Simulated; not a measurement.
# VHg2, r2SCAN: a self-consistent calculation at fixed positions

Program: an electronic-structure code (development build), plane waves with its own PAW datasets. The cell is a known structure type with other elements put in, at an estimated volume. It was generated, and needn't be a real material.

## Input

Lengths are in Å, energies in eV and positions fractional. Keys for the starting density, mixing and convergence are left out.

```yaml
crystal:
  lattice:
    - [0.0, 3.842134, 0.0]
    - [3.842134, 0.0, 0.0]
    - [1.921067, 1.921067, -4.404239]
  atoms:
    - { symbol: V, position: [0.0, 0.0, 0.0] }
    - { symbol: Hg, position: [0.333, 0.333, 0.334] }
    - { symbol: Hg, position: [0.667, 0.667, 0.666] }
kpoints:
  mp_grid: { grid: [5, 5, 4], shift: [0.0, 0.0, 0.5] }
magnetization:
  spin_polarized: false
scf:
  occupations: { method: fermi_dirac, width: 0.0617 }
  lower_state_search: "off"
hamiltonian:
  pseudopotentials: { kind: paw }
  xc: r2scan
basis:
  ecutwfc: 500
```

## Result

- Free energy: -30570.2886 eV per cell, -10190.0962 eV per atom (its zero depends on the PAW datasets)
- Energy extrapolated to zero smearing: -30570.2482 eV per cell
- Valence electrons: 53
- k-points at the start of the run: 30
- Spin: not polarised

Electrons near each atom are the smooth valence density's integral over a sphere (radii in Å: V 1.40, Hg 1.40). The spheres may overlap, only waves up to 11 Å⁻¹ are summed, and the values aren't ionic charges.

| Atom | Electrons |
|---|---|
| V 1 | 11.64 |
| Hg 2 | 18.62 |
| Hg 3 | 18.62 |

Long-wave Fourier components of the smooth valence density, as its integral over the cell times exp(-iG·r), in electrons:

| h k l | d, Å | Re | Im |
|---|---|---|---|
| 0 0 1 | 4.404 | -5.72 | 0.00 |
| 0 1 0 | 3.522 | -4.85 | 0.00 |
| 0 1 1 | 3.522 | -4.85 | 0.00 |
| 1 0 0 | 3.522 | -4.85 | 0.00 |
| 1 0 1 | 3.522 | -4.85 | 0.00 |
| 1 1 1 | 2.717 | 30.5 | 0.00 |
| 1 -1 0 | 2.717 | 30.5 | 0.00 |
| 0 1 2 | 2.333 | 25.9 | 0.00 |
| 0 1 -1 | 2.333 | 25.9 | 0.00 |
| 1 0 2 | 2.333 | 25.9 | 0.00 |
| 1 0 -1 | 2.333 | 25.9 | 0.00 |
| 1 1 0 | 2.312 | -2.95 | 0.00 |
| 1 1 2 | 2.312 | -2.96 | 0.00 |
| 1 -1 1 | 2.312 | -2.95 | 0.00 |

This state isn't known to be the ground state.
